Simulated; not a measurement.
# CsClO4, PBE: a self-consistent calculation at fixed positions

Program: an electronic-structure code (development build), plane waves with its own PAW datasets. The cell is strained, with displaced atoms. It was generated, and needn't be a real material.

## Input

Lengths are in Å, energies in eV and positions fractional. Keys for the starting density, mixing and convergence are left out.

```yaml
crystal:
  lattice:
    - [-0.048899, 3.961651, 3.804023]
    - [3.963151, -0.134695, 3.889819]
    - [3.904581, 3.988877, -0.076125]
  atoms:
    - { symbol: Cs, position: [0.499038, 0.508332, 0.498146] }
    - { symbol: Cl, position: [0.98972, 0.993765, 0.007088] }
    - { symbol: O, position: [0.125699, 0.137427, 0.127355] }
    - { symbol: O, position: [0.623435, 0.113897, 0.131386] }
    - { symbol: O, position: [0.12192, 0.131141, 0.622003] }
    - { symbol: O, position: [0.135988, 0.614889, 0.124712] }
kpoints:
  mp_grid: { grid: [4, 4, 4], shift: [0.5, 0.0, 0.0] }
magnetization:
  spin_polarized: false
scf:
  occupations: { method: fermi_dirac }
  lower_state_search: "off"
hamiltonian:
  pseudopotentials: { kind: paw }
  xc: pbe
basis:
  ecutwfc: 420
```

## Result

- Free energy: -9009.9420 eV per cell, -1501.6570 eV per atom (its zero depends on the PAW datasets)
- Energy extrapolated to zero smearing: -9009.9362 eV per cell
- Valence electrons: 40
- k-points at the start of the run: 32
- Spin: not polarised

Electrons near each atom are the smooth valence density's integral over a sphere (radii in Å: Cs 1.40, Cl 1.28, O 0.95). The spheres may overlap, only waves up to 11 Å⁻¹ are summed, and the values aren't ionic charges.

| Atom | Electrons |
|---|---|
| Cs 1 | 6.69 |
| Cl 2 | 7.02 |
| O 3 | 5.42 |
| O 4 | 5.52 |
| O 5 | 5.43 |
| O 6 | 5.42 |

Long-wave Fourier components of the smooth valence density, as its integral over the cell times exp(-iG·r), in electrons:

| h k l | d, Å | Re | Im |
|---|---|---|---|
| 0 1 0 | 4.679 | 6.37 | -7.43 |
| 0 0 1 | 4.590 | 6.48 | -7.98 |
| 1 0 0 | 4.546 | 6.55 | -7.44 |
| 1 1 1 | 4.474 | 6.24 | 8.34 |
| 1 0 1 | 4.039 | 8.64 | 0.15 |
| 0 1 1 | 3.957 | 8.38 | -0.20 |
| 1 1 0 | 3.883 | 7.85 | 0.15 |
| 1 -1 0 | 2.865 | 5.34 | 1.60 |
| 0 1 -1 | 2.858 | 5.27 | 0.25 |
| 1 1 2 | 2.789 | 5.09 | 0.36 |
| 1 2 1 | 2.774 | 5.00 | 0.83 |
| 1 0 -1 | 2.769 | 4.95 | -0.18 |
| 2 1 1 | 2.744 | 4.86 | 0.26 |
| 1 -1 1 | 2.469 | -4.35 | 5.80 |

This state isn't known to be the ground state.
